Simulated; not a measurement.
# Ce2, a composed functional +U: a self-consistent calculation at fixed positions

Program: an electronic-structure code (development build), plane waves with its own PAW datasets. The cell is strained, with displaced atoms. It was generated, and needn't be a real material.

## Input

Lengths are in Å, energies in eV and positions fractional. Keys for the starting density, mixing and convergence are left out.

```yaml
crystal:
  lattice:
    - [1.57867602, 2.87836845, 0.10257346]
    - [1.49019633, -2.83279559, -0.03345692]
    - [-0.11718984, -0.1187973, -5.29170506]
  atoms:
    - { symbol: Ce, position: [0.10622133, 0.87820916, 0.74011309] }
    - { symbol: Ce, position: [0.89851006, 0.11577632, 0.25359707] }
kpoints:
  mp_grid: { grid: [7, 7, 4], shift: [0.0, 0.5, 0.5] }
magnetization:
  spin_polarized: false
scf:
  occupations: { method: fermi_dirac }
hamiltonian:
  pseudopotentials: { kind: paw }
  xc: { exchange: r2scan, correlation: pbesol }
  hubbard:
    projectors: all-electron-ortho-atomic
    sites: [{ species: Ce, l: f, u_eff: 5.91 }]
basis:
  ecutwfc: 500
```

## Result

- Free energy: -13195.0513 eV per cell, -6597.5256 eV per atom (its zero depends on the PAW datasets)
- Energy extrapolated to zero smearing: -13195.0070 eV per cell
- Valence electrons: 24
- k-points at the start of the run: 98
- Spin: not polarised

Electrons near each atom are the smooth valence density's integral over a sphere (radii in Å: Ce 1.40). The spheres may overlap, only waves up to 11 Å⁻¹ are summed, and the values aren't ionic charges.

| Atom | Electrons |
|---|---|
| Ce 1 | 9.76 |
| Ce 2 | 9.76 |

Eigenvalues of the Hubbard occupation matrices (for one spin):

- Ce 1 4f: 0.01 0.02 0.03 0.03 0.04 0.08 0.11
- Ce 2 4f: 0.01 0.02 0.03 0.03 0.04 0.08 0.11

Long-wave Fourier components of the smooth valence density, as its integral over the cell times exp(-iG·r), in electrons:

| h k l | d, Å | Re | Im |
|---|---|---|---|
| 0 0 1 | 5.284 | -0.75 | -0.01 |
| 1 -1 0 | 2.852 | 1.40 | -0.05 |
| 1 0 0 | 2.733 | 5.85 | -0.09 |
| 0 1 0 | 2.668 | 5.11 | 0.10 |
| 0 0 2 | 2.642 | -6.70 | -0.27 |
| 1 -1 -1 | 2.559 | -6.14 | 0.33 |
| 1 0 -1 | 2.490 | -3.72 | 0.13 |
| 1 -1 1 | 2.464 | 5.42 | -0.08 |
| 0 1 -1 | 2.398 | 3.30 | 0.00 |
| 1 0 1 | 2.370 | 2.82 | 0.01 |
| 0 1 1 | 2.366 | -3.54 | -0.14 |
| 1 -1 -2 | 1.984 | -0.19 | 0.01 |
| 1 0 -2 | 1.960 | -1.65 | 0.09 |
| 1 -1 2 | 1.896 | -0.43 | 0.00 |

This state isn't known to be the ground state.
